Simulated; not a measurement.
# Hf4Pt4, PBE: a self-consistent calculation at fixed positions

Program: an electronic-structure code (development build), plane waves with its own PAW datasets. The cell is disordered. It was generated, and needn't be a real material.

## Input

Lengths are in Å, energies in eV and positions fractional. Keys for the starting density, mixing and convergence are left out.

```yaml
crystal:
  lattice:
    - [5.764859, -0.840222, -0.318523]
    - [-0.054743, 5.263864, 0.08768]
    - [-0.327874, -0.046432, 4.616311]
  atoms:
    - { symbol: Hf, position: [0.767131, 0.283535, 0.437768] }
    - { symbol: Hf, position: [0.813838, 0.587073, 0.945571] }
    - { symbol: Hf, position: [0.313558, 0.803326, 0.059217] }
    - { symbol: Hf, position: [0.963956, 0.111348, 0.966077] }
    - { symbol: Pt, position: [0.387924, 0.331752, 0.108949] }
    - { symbol: Pt, position: [0.146167, 0.620366, 0.542429] }
    - { symbol: Pt, position: [0.255386, 0.121088, 0.542886] }
    - { symbol: Pt, position: [0.578266, 0.820009, 0.550159] }
kpoints:
  mp_grid: { grid: [3, 4, 4], shift: [0.5, 0.5, 0.5] }
magnetization:
  spin_polarized: false
scf:
  occupations: { method: fermi_dirac }
  lower_state_search: "off"
hamiltonian:
  pseudopotentials: { kind: paw }
  xc: pbe
basis:
  ecutwfc: 420
```

## Result

- Free energy: -112977.7687 eV per cell, -14122.2211 eV per atom (its zero depends on the PAW datasets)
- Energy extrapolated to zero smearing: -112977.6611 eV per cell
- Valence electrons: 176
- k-points at the start of the run: 24
- Spin: not polarised

Electrons near each atom are the smooth valence density's integral over a sphere (radii in Å: Hf 1.40, Pt 1.40). The spheres may overlap, only waves up to 11 Å⁻¹ are summed, and the values aren't ionic charges.

| Atom | Electrons |
|---|---|
| Hf 1 | 24.48 |
| Hf 2 | 24.40 |
| Hf 3 | 24.43 |
| Hf 4 | 24.44 |
| Pt 5 | 17.43 |
| Pt 6 | 17.32 |
| Pt 7 | 17.32 |
| Pt 8 | 17.32 |

Long-wave Fourier components of the smooth valence density, as its integral over the cell times exp(-iG·r), in electrons:

| h k l | d, Å | Re | Im |
|---|---|---|---|
| 1 0 0 | 5.720 | 8.26 | -2.65 |
| 0 1 0 | 5.201 | -0.36 | -3.08 |
| 0 0 1 | 4.593 | 11.2 | -1.20 |
| 1 -1 0 | 4.185 | -16.7 | -3.90 |
| 1 0 -1 | 3.818 | 20.4 | -17.0 |
| 1 1 0 | 3.581 | 14.2 | -30.5 |
| 0 1 -1 | 3.463 | 10.2 | 10.1 |
| 0 1 1 | 3.422 | -12.5 | 14.6 |
| 1 0 1 | 3.383 | 5.56 | 8.92 |
| 1 -1 -1 | 3.226 | 26.0 | -16.6 |
| 1 -1 1 | 2.976 | 21.5 | 1.75 |
| 1 1 -1 | 2.949 | 4.94 | 3.68 |
| 2 0 0 | 2.860 | -30.3 | 27.4 |
| 1 1 1 | 2.714 | 16.6 | -25.8 |

This state isn't known to be the ground state.
